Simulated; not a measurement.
# N2Y6H6Ga2, r2SCAN: a self-consistent calculation at fixed positions

Program: an electronic-structure code (development build), plane waves with its own PAW datasets. The cell is a known structure type with other elements put in, at an estimated volume. It was generated, and needn't be a real material.

## Input

Lengths are in Å, energies in eV and positions fractional. Keys for the starting density, mixing and convergence are left out.

```yaml
crystal:
  lattice:
    - [-6.339581, 0.0, 0.0]
    - [0.0, -6.339581, 0.0]
    - [0.0, 3.169791, 5.742408]
  atoms:
    - { symbol: "N", position: [0.769, 0.34, 0.18] }
    - { symbol: "N", position: [0.231, 0.84, 0.18] }
    - { symbol: "Y", position: [0.7237, 0.958, 0.416] }
    - { symbol: "Y", position: [0.2763, 0.458, 0.416] }
    - { symbol: "Y", position: [0.5, 0.4076, 0.8152] }
    - { symbol: "Y", position: [0.5, 0.9076, 0.8152] }
    - { symbol: H, position: [0.717293, 0.545503, 0.270156] }
    - { symbol: H, position: [0.282707, 0.724653, 0.270156] }
    - { symbol: H, position: [0.282707, 0.045503, 0.270156] }
    - { symbol: H, position: [0.717293, 0.224653, 0.270156] }
    - { symbol: Ga, position: [0.7495, 0.1532, 0.8064] }
    - { symbol: Ga, position: [0.2505, 0.6532, 0.8064] }
    - { symbol: H, position: [0.935, 0.367, 0.234] }
    - { symbol: H, position: [0.065, 0.867, 0.234] }
    - { symbol: "Y", position: [0.0, 0.3878, 0.7756] }
    - { symbol: "Y", position: [0.0, 0.8878, 0.7756] }
kpoints:
  mp_grid: { grid: [3, 3, 3], shift: [0.5, 0.0, 0.0] }
magnetization:
  spin_polarized: false
scf:
  occupations: { method: fermi_dirac }
  lower_state_search: "off"
hamiltonian:
  pseudopotentials: { kind: paw }
  xc: r2scan
basis:
  ecutwfc: 500
```

## Result

- Free energy: -31580.1568 eV per cell, -1973.7598 eV per atom (its zero depends on the PAW datasets)
- Energy extrapolated to zero smearing: -31580.0267 eV per cell
- Valence electrons: 108
- k-points at the start of the run: 8
- Spin: not polarised

Electrons near each atom are the smooth valence density's integral over a sphere (radii in Å: N 1.02, Y 1.40, H 0.66, Ga 1.40). The spheres may overlap, only waves up to 11 Å⁻¹ are summed, and the values aren't ionic charges.

| Atom | Electrons |
|---|---|
| N 1 | 5.11 |
| N 2 | 5.11 |
| Y 3 | 9.28 |
| Y 4 | 9.28 |
| Y 5 | 9.56 |
| Y 6 | 9.56 |
| H 7 | 0.73 |
| H 8 | 0.73 |
| H 9 | 0.73 |
| H 10 | 0.73 |
| Ga 11 | 13.88 |
| Ga 12 | 13.88 |
| H 13 | 0.84 |
| H 14 | 0.84 |
| Y 15 | 9.54 |
| Y 16 | 9.54 |

Long-wave Fourier components of the smooth valence density, as its integral over the cell times exp(-iG·r), in electrons:

| h k l | d, Å | Re | Im |
|---|---|---|---|
| 1 0 0 | 6.340 | -1.18 | 0.00 |
| 0 0 1 | 5.742 | 6.08 | 33.6 |
| 1 0 1 | 4.256 | -0.72 | 0.53 |
| 1 0 -1 | 4.256 | -0.72 | -0.53 |
| 1 1 0 | 4.176 | 21.9 | 20.2 |
| 1 1 -1 | 4.176 | 21.9 | -20.2 |
| 1 -1 0 | 4.176 | -21.9 | 20.2 |
| 1 -1 1 | 4.176 | -21.9 | -20.2 |
| 2 0 0 | 3.170 | -15.7 | 0.00 |
| 0 2 -1 | 3.170 | -15.0 | 0.00 |
| 1 1 -2 | 2.911 | -0.10 | -3.00 |
| 1 -1 2 | 2.911 | 0.10 | -3.00 |
| 1 1 1 | 2.911 | -0.10 | 3.00 |
| 1 -1 -1 | 2.911 | 0.10 | 3.00 |

This state isn't known to be the ground state.
